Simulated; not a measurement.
# SiLiGa, r2SCAN: a self-consistent calculation at fixed positions

Program: an electronic-structure code (development build), plane waves with its own PAW datasets. The cell is strained, with displaced atoms. It was generated, and needn't be a real material.

## Input

Lengths are in Å, energies in eV and positions fractional. Keys for the starting density, mixing and convergence are left out.

```yaml
crystal:
  lattice:
    - [-0.028189, 3.108845, 2.946091]
    - [3.081699, -0.083718, 3.00162]
    - [3.017967, 3.100642, -0.019986]
  atoms:
    - { symbol: Si, position: [0.508287, 0.487574, 0.48692] }
    - { symbol: Li, position: [0.027895, 0.014403, 0.973573] }
    - { symbol: Ga, position: [0.296625, 0.236998, 0.183183] }
kpoints:
  mp_grid: { grid: [5, 5, 5], shift: [0.5, 0.0, 0.5] }
magnetization:
  spin_polarized: false
scf:
  occupations: { method: methfessel_paxton, width: 0.0827 }
  lower_state_search: "off"
hamiltonian:
  pseudopotentials: { kind: paw }
  xc: r2scan
basis:
  ecutwfc: 500
```

## Result

- Free energy: -4634.7067 eV per cell, -1544.9022 eV per atom (its zero depends on the PAW datasets)
- Energy extrapolated to zero smearing: -4634.7067 eV per cell
- Valence electrons: 20
- k-points at the start of the run: 63
- Spin: not polarised

Electrons near each atom are the smooth valence density's integral over a sphere (radii in Å: Si 1.40, Li 1.40, Ga 1.40). The spheres may overlap, only waves up to 11 Å⁻¹ are summed, and the values aren't ionic charges.

| Atom | Electrons |
|---|---|
| Si 1 | 3.10 |
| Li 2 | 2.68 |
| Ga 3 | 12.09 |

Long-wave Fourier components of the smooth valence density, as the integral over the cell of the density times exp(-iG·r), in electrons:

| h k l | d, Å | Re | Im |
|---|---|---|---|
| 0 1 0 | 3.614 | 1.16 | -10.3 |
| 1 0 0 | 3.526 | -2.45 | -9.69 |
| 0 0 1 | 3.517 | 4.38 | -8.82 |
| 1 1 1 | 3.487 | -1.61 | 9.20 |
| 1 0 1 | 3.145 | -6.19 | -1.17 |
| 0 1 1 | 3.063 | -5.15 | -4.11 |
| 1 1 0 | 2.983 | -6.12 | 1.43 |
| 1 -1 0 | 2.227 | 8.74 | -2.91 |
| 0 1 -1 | 2.191 | 8.61 | -2.86 |
| 1 1 2 | 2.163 | 7.54 | 4.42 |
| 1 2 1 | 2.149 | 8.58 | 1.81 |
| 2 1 1 | 2.138 | 8.81 | -1.02 |
| 1 0 -1 | 2.125 | 6.95 | -5.25 |
| 1 -1 1 | 1.913 | 1.86 | -6.47 |

This state isn't known to be the ground state.
